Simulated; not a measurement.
# Pt9B3Pr3, a composed functional: a self-consistent calculation at fixed positions

Program: an electronic-structure code (development build), plane waves with its own PAW datasets. The cell is a slab in vacuum. It was generated, and needn't be a real material.

## Input

Lengths are in Å, energies in eV and positions fractional. Keys for the starting density, mixing and convergence are left out.

```yaml
crystal:
  lattice:
    - [6.568476, 0.0, 0.0]
    - [0.060416, -4.128747, 0.0]
    - [0.0, 0.0, 25.12696152]
  atoms:
    - { symbol: Pt, position: [0.206937, 0.511993, 0.39984814] }
    - { symbol: Pt, position: [0.779874, 0.537681, 0.52896083] }
    - { symbol: Pt, position: [0.340923, 0.557906, 0.65151727] }
    - { symbol: Pt, position: [0.414994, 0.98004, 0.33828205] }
    - { symbol: Pt, position: [0.997893, 0.000247, 0.45793028] }
    - { symbol: Pt, position: [0.541705, 0.017812, 0.58819013] }
    - { symbol: B, position: [0.516643, 0.510538, 0.35272882] }
    - { symbol: B, position: [0.063229, 0.560532, 0.48040143] }
    - { symbol: B, position: [0.650385, 0.552211, 0.60860589] }
    - { symbol: Pr, position: [0.928762, 0.992013, 0.34501461] }
    - { symbol: Pr, position: [0.4841, 0.021962, 0.4678323] }
    - { symbol: Pr, position: [0.071042, 0.036044, 0.5848055] }
    - { symbol: Pt, position: [0.744439, 0.502412, 0.41212221] }
    - { symbol: Pt, position: [0.328323, 0.521708, 0.55084257] }
    - { symbol: Pt, position: [0.886886, 0.568655, 0.66171795] }
kpoints:
  mp_grid: { grid: [3, 4, 1], shift: [0.5, 0.0, 0.0] }
magnetization:
  spin_polarized: false
scf:
  occupations: { method: gaussian, width: 0.0721 }
  lower_state_search: "off"
hamiltonian:
  pseudopotentials: { kind: paw }
  xc:
    exchange: { pbe: { weight: 1.0, kappa: 0.675, mu: 0.2718 } }
    correlation: lda
efield:
  axis: 3
  dipole_correction: true
basis:
  ecutwfc: 420
```

## Result

- Free energy: -135825.4815 eV per cell, -9055.0321 eV per atom (its zero depends on the PAW datasets)
- Energy extrapolated to zero smearing: -135825.3993 eV per cell
- Valence electrons: 210
- k-points at the start of the run: 7
- Spin: not polarised

Electrons near each atom are the smooth valence density's integral over a sphere (radii in Å: Pt 1.40, B 1.15, Pr 1.40). The spheres may overlap, only waves up to 11 Å⁻¹ are summed, and the values aren't ionic charges.

| Atom | Electrons |
|---|---|
| Pt 1 | 17.06 |
| Pt 2 | 17.10 |
| Pt 3 | 16.91 |
| Pt 4 | 17.00 |
| Pt 5 | 17.26 |
| Pt 6 | 17.16 |
| B 7 | 2.85 |
| B 8 | 3.06 |
| B 9 | 3.08 |
| Pr 10 | 10.47 |
| Pr 11 | 10.44 |
| Pr 12 | 10.50 |
| Pt 13 | 17.18 |
| Pt 14 | 17.27 |
| Pt 15 | 16.91 |

Long-wave Fourier components of the smooth valence density, as its integral over the cell times exp(-iG·r), in electrons:

| h k l | d, Å | Re | Im |
|---|---|---|---|
| 0 0 1 | 25.127 | -164 | 0.75 |
| 0 0 2 | 12.563 | 60.4 | -1.55 |
| 0 0 3 | 8.376 | 25.3 | 2.03 |
| 1 0 0 | 6.568 | -4.07 | -4.49 |
| 1 0 1 | 6.354 | 0.42 | 0.09 |
| 1 0 -1 | 6.354 | 3.53 | 2.51 |
| 0 0 4 | 6.282 | -47.6 | -2.27 |
| 1 0 2 | 5.820 | 2.28 | 15.4 |
| 1 0 -2 | 5.820 | 3.30 | -3.77 |
| 1 0 3 | 5.168 | -1.72 | -33.6 |
| 1 0 -3 | 5.168 | -12.2 | 10.7 |
| 0 0 5 | 5.025 | 21.3 | 3.32 |
| 1 0 4 | 4.540 | 0.05 | 39.8 |
| 1 0 -4 | 4.540 | 16.2 | -16.5 |

This state isn't known to be the ground state.
